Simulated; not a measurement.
# Pt3Mg3Nd3, r2SCAN: a self-consistent calculation at fixed positions

Program: an electronic-structure code (development build), plane waves with its own PAW datasets. The cell is strained, with displaced atoms. It was generated, and needn't be a real material.

## Input

Lengths are in Å, energies in eV and positions fractional. Keys for the starting density, mixing and convergence are left out.

```yaml
crystal:
  lattice:
    - [7.509362, 0.077601, -0.020677]
    - [-3.687476, 6.484182, 0.041946]
    - [-0.011364, 0.020058, 4.132925]
  atoms:
    - { symbol: Pt, position: [0.293856, 0.646997, 0.484538] }
    - { symbol: Pt, position: [0.672795, 0.342496, 0.496532] }
    - { symbol: Mg, position: [0.22553, 0.988921, 0.566058] }
    - { symbol: Mg, position: [0.782243, 0.768323, 0.469288] }
    - { symbol: Mg, position: [0.967106, 0.192663, 0.562214] }
    - { symbol: Pt, position: [0.998693, 0.009398, 0.98532] }
    - { symbol: Nd, position: [0.591778, 0.019208, 0.978443] }
    - { symbol: Nd, position: [0.404385, 0.402097, 0.957066] }
    - { symbol: Nd, position: [0.018047, 0.575979, 0.025038] }
kpoints:
  mp_grid: { grid: [3, 3, 4], shift: [0.5, 0.5, 0.5] }
magnetization:
  spin_polarized: false
scf:
  occupations: { method: fermi_dirac }
  lower_state_search: standard
hamiltonian:
  pseudopotentials: { kind: paw }
  xc: r2scan
basis:
  ecutwfc: 500
```

## Result

- Free energy: -65424.0279 eV per cell, -7269.3364 eV per atom (its zero depends on the PAW datasets)
- Energy extrapolated to zero smearing: -65423.4891 eV per cell
- Valence electrons: 126
- k-points at the start of the run: 18
- Spin: not polarised

Electrons near each atom are the smooth valence density's integral over a sphere (radii in Å: Pt 1.40, Mg 1.40, Nd 1.40). The spheres may overlap, only waves up to 11 Å⁻¹ are summed, and the values aren't ionic charges.

| Atom | Electrons |
|---|---|
| Pt 1 | 17.07 |
| Pt 2 | 17.04 |
| Mg 3 | 9.15 |
| Mg 4 | 9.06 |
| Mg 5 | 9.38 |
| Pt 6 | 17.20 |
| Nd 7 | 11.53 |
| Nd 8 | 11.52 |
| Nd 9 | 11.61 |

Long-wave Fourier components of the smooth valence density, as its integral over the cell times exp(-iG·r), in electrons:

| h k l | d, Å | Re | Im |
|---|---|---|---|
| 1 0 0 | 6.566 | 8.63 | -0.89 |
| 0 1 0 | 6.522 | 2.59 | -3.20 |
| 1 -1 0 | 6.450 | 0.13 | -0.24 |
| 0 0 1 | 4.133 | -10.0 | 6.69 |
| 1 1 0 | 3.797 | 26.3 | 8.99 |
| 2 -1 0 | 3.754 | 21.6 | 5.19 |
| 1 -2 0 | 3.729 | 23.3 | 4.67 |
| 0 1 1 | 3.506 | 17.8 | 3.16 |
| 1 0 -1 | 3.498 | 3.76 | -2.65 |
| 1 0 1 | 3.498 | 10.5 | -0.88 |
| 1 -1 -1 | 3.495 | 10.3 | -0.51 |
| 0 1 -1 | 3.475 | 4.42 | -9.62 |
| 1 -1 1 | 3.464 | 9.97 | 6.52 |
| 2 0 0 | 3.283 | 0.65 | -1.23 |

This state isn't known to be the ground state.
